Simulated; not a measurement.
# Al2As6, PBE: a self-consistent calculation at fixed positions

Program: an electronic-structure code (development build), plane waves with its own PAW datasets. The cell is a known structure type with other elements put in, at an estimated volume. It was generated, and needn't be a real material.

## Input

Lengths are in Å, energies in eV and positions fractional. Keys for the starting density, mixing and convergence are left out.

```yaml
crystal:
  lattice:
    - [3.718677, 2.146978, 3.289849]
    - [-3.718677, 2.146978, 3.289849]
    - [0.0, -4.293956, 3.289849]
  atoms:
    - { symbol: Al, position: [0.2755, 0.2755, 0.2755] }
    - { symbol: Al, position: [0.7245, 0.7245, 0.7245] }
    - { symbol: As, position: [0.7963, 0.2414, 0.7963] }
    - { symbol: As, position: [0.7963, 0.7963, 0.2414] }
    - { symbol: As, position: [0.2414, 0.7963, 0.7963] }
    - { symbol: As, position: [0.2037, 0.7586, 0.2037] }
    - { symbol: As, position: [0.7586, 0.2037, 0.2037] }
    - { symbol: As, position: [0.2037, 0.2037, 0.7586] }
kpoints:
  mp_grid: { grid: [4, 4, 4], shift: [0.5, 0.5, 0.5] }
magnetization:
  spin_polarized: false
scf:
  occupations: { method: fermi_dirac, width: 0.0108 }
  lower_state_search: "off"
hamiltonian:
  pseudopotentials: { kind: paw }
  xc: pbe
basis:
  ecutwfc: 420
```

## Result

- Free energy: -30210.1203 eV per cell, -3776.2650 eV per atom (its zero depends on the PAW datasets)
- Energy extrapolated to zero smearing: -30210.1194 eV per cell
- Valence electrons: 96
- k-points at the start of the run: 10
- Spin: not polarised

Electrons near each atom are the smooth valence density's integral over a sphere (radii in Å: Al 1.40, As 1.40). The spheres may overlap, only waves up to 11 Å⁻¹ are summed, and the values aren't ionic charges.

| Atom | Electrons |
|---|---|
| Al 1 | 1.92 |
| Al 2 | 1.92 |
| As 3 | 14.50 |
| As 4 | 14.50 |
| As 5 | 14.50 |
| As 6 | 14.50 |
| As 7 | 14.50 |
| As 8 | 14.50 |

Long-wave Fourier components of the smooth valence density, as its integral over the cell times exp(-iG·r), in electrons:

| h k l | d, Å | Re | Im |
|---|---|---|---|
| 0 0 1 | 5.394 | 15.7 | 0.00 |
| 0 1 0 | 5.394 | 15.7 | 0.00 |
| 1 0 0 | 5.394 | 15.7 | 0.00 |
| 0 1 1 | 3.917 | 23.8 | 0.00 |
| 1 0 1 | 3.917 | 23.8 | 0.00 |
| 1 1 0 | 3.917 | 23.8 | 0.00 |
| 0 1 -1 | 3.719 | -18.1 | 0.00 |
| 1 0 -1 | 3.719 | -18.1 | 0.00 |
| 1 -1 0 | 3.719 | -18.1 | 0.00 |
| 1 1 1 | 3.290 | 32.7 | 0.00 |
| 1 1 -1 | 3.062 | -10.1 | 0.00 |
| 1 -1 1 | 3.062 | -10.1 | 0.00 |
| 1 -1 -1 | 3.062 | -10.1 | 0.00 |
| 0 0 2 | 2.697 | -50.3 | 0.00 |

This state isn't known to be the ground state.
